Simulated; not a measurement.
# Se2CrNi2, PBE: a self-consistent calculation at fixed positions

Program: an electronic-structure code (development build), plane waves with its own PAW datasets. The cell is a known structure type with other elements put in, at an estimated volume. It was generated, and needn't be a real material.

## Input

Lengths are in Å, energies in eV and positions fractional. Keys for the starting density, mixing and convergence are left out.

```yaml
crystal:
  lattice:
    - [0.0, 3.643613, 0.0]
    - [3.643613, 0.0, 0.0]
    - [1.821806, 1.821806, -6.284951]
  atoms:
    - { symbol: Se, position: [0.36, 0.36, 0.28] }
    - { symbol: Se, position: [0.64, 0.64, 0.72] }
    - { symbol: Cr, position: [0.0, 0.0, 0.0] }
    - { symbol: Ni, position: [0.75, 0.25, 0.5] }
    - { symbol: Ni, position: [0.25, 0.75, 0.5] }
kpoints:
  mp_grid: { grid: [5, 5, 3], shift: [0.0, 0.0, 0.5] }
magnetization:
  spin_polarized: false
scf:
  occupations: { method: methfessel_paxton, width: 0.0333 }
  lower_state_search: "off"
hamiltonian:
  pseudopotentials: { kind: paw }
  xc: pbe
basis:
  ecutwfc: 420
```

## Result

- Free energy: -25992.3205 eV per cell, -5198.4641 eV per atom (its zero depends on the PAW datasets)
- Energy extrapolated to zero smearing: -25992.3202 eV per cell
- Valence electrons: 82
- k-points at the start of the run: 24
- Spin: not polarised

Electrons near each atom are the smooth valence density's integral over a sphere (radii in Å: Se 1.40, Cr 1.40, Ni 1.38). The spheres may overlap, only waves up to 11 Å⁻¹ are summed, and the values aren't ionic charges.

| Atom | Electrons |
|---|---|
| Se 1 | 15.32 |
| Se 2 | 15.32 |
| Cr 3 | 12.62 |
| Ni 4 | 18.20 |
| Ni 5 | 18.20 |

Long-wave Fourier components of the smooth valence density, as its integral over the cell times exp(-iG·r), in electrons:

| h k l | d, Å | Re | Im |
|---|---|---|---|
| 0 0 1 | 6.285 | -26.4 | 0.00 |
| 0 1 0 | 3.500 | -4.93 | 0.00 |
| 0 1 1 | 3.500 | -4.93 | 0.00 |
| 1 0 0 | 3.500 | -4.93 | 0.00 |
| 1 0 1 | 3.500 | -4.93 | 0.00 |
| 0 0 2 | 3.143 | 16.7 | 0.00 |
| 0 1 2 | 2.749 | 26.6 | 0.00 |
| 0 1 -1 | 2.749 | 26.6 | 0.00 |
| 1 0 2 | 2.749 | 26.6 | 0.00 |
| 1 0 -1 | 2.749 | 26.6 | 0.00 |
| 1 1 1 | 2.576 | 2.72 | 0.00 |
| 1 -1 0 | 2.576 | 2.72 | 0.00 |
| 1 1 0 | 2.384 | 28.3 | 0.00 |
| 1 1 2 | 2.384 | 28.4 | 0.00 |

This state isn't known to be the ground state.
